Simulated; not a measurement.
# K2Tb2S4, RPBE: a self-consistent calculation at fixed positions

Program: an electronic-structure code (development build), plane waves with its own PAW datasets. The cell is strained, with displaced atoms. It was generated, and needn't be a real material.

## Input

Lengths are in Å, energies in eV and positions fractional. Keys for the starting density, mixing and convergence are left out.

```yaml
crystal:
  lattice:
    - [5.996627, 3.263434, 0.104367]
    - [-2.131411, 3.492992, -0.058397]
    - [2.14538, 1.051006, 7.515157]
  atoms:
    - { symbol: K, position: [0.969815, 0.990907, 0.999109] }
    - { symbol: K, position: [0.516253, 0.601664, 0.959841] }
    - { symbol: Tb, position: [0.955207, 0.522583, 0.49899] }
    - { symbol: Tb, position: [0.497367, 0.047894, 0.520277] }
    - { symbol: S, position: [0.261203, 0.510591, 0.714253] }
    - { symbol: S, position: [0.794996, 0.037438, 0.684351] }
    - { symbol: S, position: [0.286656, 0.983395, 0.239214] }
    - { symbol: S, position: [0.719746, 0.529929, 0.283549] }
kpoints:
  mp_grid: { grid: [3, 5, 3], shift: [0.0, 0.5, 0.5] }
magnetization:
  spin_polarized: false
scf:
  occupations: { method: fermi_dirac, width: 0.0239 }
  lower_state_search: "off"
hamiltonian:
  pseudopotentials: { kind: paw }
  xc: rpbe
basis:
  ecutwfc: 420
```

## Result

- Free energy: -26617.1165 eV per cell, -3327.1396 eV per atom (its zero depends on the PAW datasets)
- Energy extrapolated to zero smearing: -26617.1023 eV per cell
- Valence electrons: 80
- k-points at the start of the run: 23
- Spin: not polarised

Electrons near each atom are the smooth valence density's integral over a sphere (radii in Å: K 1.40, Tb 1.40, S 1.32). The spheres may overlap, only waves up to 11 Å⁻¹ are summed, and the values aren't ionic charges.

| Atom | Electrons |
|---|---|
| K 1 | 7.87 |
| K 2 | 7.92 |
| Tb 3 | 16.86 |
| Tb 4 | 16.79 |
| S 5 | 5.37 |
| S 6 | 5.54 |
| S 7 | 5.22 |
| S 8 | 5.36 |

Long-wave Fourier components of the smooth valence density, as its integral over the cell times exp(-iG·r), in electrons:

| h k l | d, Å | Re | Im |
|---|---|---|---|
| 0 0 1 | 7.476 | -22.6 | 3.53 |
| 1 0 0 | 6.471 | -1.87 | 6.30 |
| 1 0 1 | 5.901 | 0.55 | -5.26 |
| 1 0 -1 | 4.270 | 0.03 | -2.79 |
| 0 1 0 | 4.086 | 0.68 | 2.47 |
| 1 0 2 | 3.797 | 0.19 | 6.33 |
| 0 0 2 | 3.738 | 24.7 | -3.59 |
| 0 1 -1 | 3.627 | 1.03 | 5.78 |
| 0 1 1 | 3.545 | 3.38 | 5.97 |
| 1 -1 0 | 3.516 | -13.0 | -5.17 |
| 1 -1 1 | 3.452 | 20.8 | 11.0 |
| 1 1 0 | 3.396 | -13.3 | -1.02 |
| 2 0 1 | 3.384 | -11.9 | -3.57 |
| 1 1 1 | 3.273 | 21.4 | -3.45 |

This state isn't known to be the ground state.
